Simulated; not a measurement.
# MnKCs2F5Se, PBE with spin-orbit coupling: a self-consistent calculation at fixed positions

Program: an electronic-structure code (development build), plane waves with its own PAW datasets. The cell is a crystal's, with a point defect. It was generated, and needn't be a real material.

## Input

Lengths are in Å, energies in eV and positions fractional. Keys for the starting density, mixing and convergence are left out.

```yaml
crystal:
  lattice:
    - [-0.019173, 4.619802, 4.637109]
    - [4.611656, -0.020675, 4.638611]
    - [4.6277, 4.637348, -0.036719]
  atoms:
    - { symbol: Mn, position: [0.001939, 0.016778, 0.988757] }
    - { symbol: K, position: [0.509171, 0.520486, 0.469369] }
    - { symbol: Cs, position: [0.254631, 0.2238, 0.267209] }
    - { symbol: Cs, position: [0.766095, 0.766415, 0.72911] }
    - { symbol: F, position: [0.230482, 0.196665, 0.793911] }
    - { symbol: F, position: [0.762005, 0.796688, 0.233032] }
    - { symbol: F, position: [0.799427, 0.19453, 0.20138] }
    - { symbol: F, position: [0.219234, 0.794524, 0.77565] }
    - { symbol: Se, position: [0.212863, 0.797846, 0.214662] }
    - { symbol: F, position: [0.794477, 0.229916, 0.773163] }
kpoints:
  mp_grid: { grid: [4, 4, 4], shift: [0.5, 0.5, 0.5] }
magnetization:
  noncollinear: true
  spin_orbit: true
scf:
  occupations: { method: fermi_dirac }
hamiltonian:
  pseudopotentials: { kind: paw_fr }
  xc: pbe
basis:
  ecutwfc: 420
```

## Result

- Free energy: -26303.8201 eV per cell, -2630.3820 eV per atom (its zero depends on the PAW datasets)
- Energy extrapolated to zero smearing: -26303.6579 eV per cell
- Valence electrons: 93
- k-points at the start of the run: 32
- Spin: spinor wavefunctions, with every site's spin moment under 0.01 μB

Electrons near each atom are the smooth valence density's integral over a sphere (radii in Å: Mn 1.40, K 1.40, Cs 1.40, F 0.96, Se 1.40). The spheres may overlap, only waves up to 11 Å⁻¹ are summed, and the values aren't ionic charges.

| Atom | Electrons |
|---|---|
| Mn 1 | 15.58 |
| K 2 | 7.96 |
| Cs 3 | 6.71 |
| Cs 4 | 6.71 |
| F 5 | 6.69 |
| F 6 | 6.66 |
| F 7 | 6.73 |
| F 8 | 6.67 |
| Se 9 | 15.44 |
| F 10 | 6.68 |

Long-wave Fourier components of the smooth valence density, as its integral over the cell times exp(-iG·r), in electrons:

| h k l | d, Å | Re | Im |
|---|---|---|---|
| 0 0 1 | 5.386 | 14.0 | -7.68 |
| 0 1 0 | 5.362 | 20.5 | 6.84 |
| 1 0 0 | 5.359 | 15.8 | -7.30 |
| 1 1 1 | 5.330 | 16.0 | -8.06 |
| 1 1 0 | 4.656 | 29.1 | -5.06 |
| 1 0 1 | 4.639 | 15.8 | -1.70 |
| 0 1 1 | 4.629 | 29.9 | -3.61 |
| 0 1 -1 | 3.300 | 8.53 | -0.67 |
| 1 0 -1 | 3.295 | 19.2 | -3.30 |
| 1 -1 0 | 3.278 | 9.47 | -2.03 |
| 1 1 2 | 3.276 | 8.73 | -3.23 |
| 2 1 1 | 3.273 | 8.18 | -2.77 |
| 1 2 1 | 3.270 | 20.7 | -5.50 |
| 1 1 -1 | 2.817 | 5.51 | 3.61 |

A later search on this cell and these settings reached a state 110 meV per atom lower, so the state above isn't the ground state.
